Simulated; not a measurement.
# Mn4Pt3RhN, PBE: a self-consistent calculation at fixed positions

Program: an electronic-structure code (development build), plane waves with its own PAW datasets. The cell is a stack of two films. It was generated, and needn't be a real material.

## Input

Lengths are in Å, energies in eV and positions fractional. Keys for the starting density, mixing and convergence are left out.

```yaml
crystal:
  lattice:
    - [3.847353, -0.018837, -0.015084]
    - [-0.018837, 3.847452, 0.005722]
    - [-0.033495, 0.012705, 8.582522]
  atoms:
    - { symbol: Mn, position: [0.007744, 0.979405, 0.122899] }
    - { symbol: Pt, position: [0.499428, 0.528269, 0.121922] }
    - { symbol: Pt, position: [0.405542, 0.977154, 0.314695] }
    - { symbol: Pt, position: [0.946483, 0.461207, 0.329099] }
    - { symbol: Rh, position: [0.353643, 0.945098, 0.606636] }
    - { symbol: Mn, position: [0.432438, 0.452618, 0.837369] }
    - { symbol: Mn, position: [0.95187, 0.88598, 0.828459] }
    - { symbol: Mn, position: [0.011103, 0.464747, 0.572959] }
    - { symbol: "N", position: [0.950107, 0.424914, 0.84179] }
kpoints:
  mp_grid: { grid: [5, 5, 2], shift: [0.5, 0.0, 0.5] }
magnetization:
  spin_polarized: false
scf:
  occupations: { method: fermi_dirac }
  lower_state_search: "off"
hamiltonian:
  pseudopotentials: { kind: paw }
  xc: pbe
basis:
  ecutwfc: 420
```

## Result

- Free energy: -59945.9134 eV per cell, -6660.6570 eV per atom (its zero depends on the PAW datasets)
- Energy extrapolated to zero smearing: -59945.6553 eV per cell
- Valence electrons: 136
- k-points at the start of the run: 25
- Spin: not polarised

Electrons near each atom are the smooth valence density's integral over a sphere (radii in Å: Mn 1.40, Pt 1.40, Rh 1.40, N 1.02). The spheres may overlap, only waves up to 11 Å⁻¹ are summed, and the values aren't ionic charges.

| Atom | Electrons |
|---|---|
| Mn 1 | 14.85 |
| Pt 2 | 17.30 |
| Pt 3 | 17.40 |
| Pt 4 | 17.46 |
| Rh 5 | 16.38 |
| Mn 6 | 15.07 |
| Mn 7 | 15.17 |
| Mn 8 | 15.14 |
| N 9 | 5.01 |

Long-wave Fourier components of the smooth valence density, as its integral over the cell times exp(-iG·r), in electrons:

| h k l | d, Å | Re | Im |
|---|---|---|---|
| 0 0 1 | 8.582 | -0.87 | -6.93 |
| 0 0 2 | 4.291 | -19.6 | -2.30 |
| 0 1 0 | 3.847 | -6.32 | 6.88 |
| 1 0 0 | 3.847 | 8.53 | -14.8 |
| 1 0 -1 | 3.521 | -8.32 | 4.42 |
| 0 1 1 | 3.514 | -4.40 | 0.83 |
| 0 1 -1 | 3.507 | 0.10 | 5.79 |
| 1 0 1 | 3.500 | -1.89 | 12.2 |
| 1 0 -2 | 2.876 | 10.2 | -3.29 |
| 0 1 2 | 2.869 | -0.02 | -9.11 |
| 0 0 3 | 2.861 | -14.6 | 8.75 |
| 0 1 -2 | 2.860 | -8.41 | 5.41 |
| 1 0 2 | 2.853 | -4.61 | 2.57 |
| 1 -1 0 | 2.734 | -1.30 | -9.92 |

This state isn't known to be the ground state.
